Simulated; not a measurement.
# Mo2Pt4Si5B, a composed functional: a self-consistent calculation at fixed positions

Program: an electronic-structure code (development build), plane waves with its own PAW datasets. The cell is a crystal's, with a point defect. It was generated, and needn't be a real material.

## Input

Lengths are in Å, energies in eV and positions fractional. Keys for the starting density, mixing and convergence are left out.

```yaml
crystal:
  lattice:
    - [3.394993, 0.021875, -0.00861]
    - [0.057452, 8.781478, -0.027543]
    - [-0.013547, -0.016501, 5.352302]
  atoms:
    - { symbol: Mo, position: [0.990729, 0.605742, 0.000237] }
    - { symbol: Mo, position: [0.99445, 0.403008, 0.503715] }
    - { symbol: Pt, position: [0.513747, 0.033952, 0.991705] }
    - { symbol: Pt, position: [0.498821, 0.969055, 0.502838] }
    - { symbol: Pt, position: [0.997035, 0.28837, 0.002158] }
    - { symbol: Pt, position: [0.007531, 0.716007, 0.500182] }
    - { symbol: Si, position: [0.491359, 0.219923, 0.683033] }
    - { symbol: Si, position: [0.492662, 0.782811, 0.176022] }
    - { symbol: Si, position: [0.500928, 0.433338, 0.173736] }
    - { symbol: Si, position: [0.494723, 0.571136, 0.671404] }
    - { symbol: B, position: [0.006634, 0.13158, 0.348664] }
    - { symbol: Si, position: [0.996999, 0.869603, 0.84709] }
kpoints:
  mp_grid: { grid: [5, 2, 4], shift: [0.0, 0.0, 0.0] }
magnetization:
  spin_polarized: false
scf:
  occupations: { method: fermi_dirac, width: 0.0255 }
  lower_state_search: "off"
hamiltonian:
  pseudopotentials: { kind: paw }
  xc: { exchange: r2scan, correlation: pbe }
basis:
  ecutwfc: 500
```

## Result

- Free energy: -63429.8610 eV per cell, -5285.8217 eV per atom (its zero depends on the PAW datasets)
- Energy extrapolated to zero smearing: -63429.8595 eV per cell
- Valence electrons: 123
- k-points at the start of the run: 22
- Spin: not polarised

Electrons near each atom are the smooth valence density's integral over a sphere (radii in Å: Mo 1.40, Pt 1.40, Si 1.40, B 1.15). The spheres may overlap, only waves up to 11 Å⁻¹ are summed, and the values aren't ionic charges.

| Atom | Electrons |
|---|---|
| Mo 1 | 13.23 |
| Mo 2 | 13.13 |
| Pt 3 | 17.48 |
| Pt 4 | 17.35 |
| Pt 5 | 17.54 |
| Pt 6 | 17.67 |
| Si 7 | 4.04 |
| Si 8 | 4.14 |
| Si 9 | 4.30 |
| Si 10 | 4.38 |
| B 11 | 2.53 |
| Si 12 | 4.24 |

Long-wave Fourier components of the smooth valence density, as its integral over the cell times exp(-iG·r), in electrons:

| h k l | d, Å | Re | Im |
|---|---|---|---|
| 0 1 0 | 8.781 | 3.89 | 0.95 |
| 0 0 1 | 5.352 | 0.23 | 1.47 |
| 0 1 -1 | 4.583 | 0.20 | -19.0 |
| 0 1 1 | 4.558 | -0.18 | -17.1 |
| 0 2 0 | 4.390 | 5.16 | 0.04 |
| 0 2 -1 | 3.405 | -1.46 | -13.3 |
| 1 0 0 | 3.395 | 14.7 | 1.20 |
| 0 2 1 | 3.384 | -0.25 | -11.4 |
| 1 1 0 | 3.180 | -36.2 | 0.79 |
| 1 -1 0 | 3.153 | -37.6 | -0.15 |
| 0 3 0 | 2.927 | 32.5 | -1.54 |
| 1 0 -1 | 2.873 | -0.06 | 2.83 |
| 1 0 1 | 2.860 | -0.18 | 1.02 |
| 1 1 -1 | 2.742 | 1.60 | -4.89 |

This state isn't known to be the ground state.
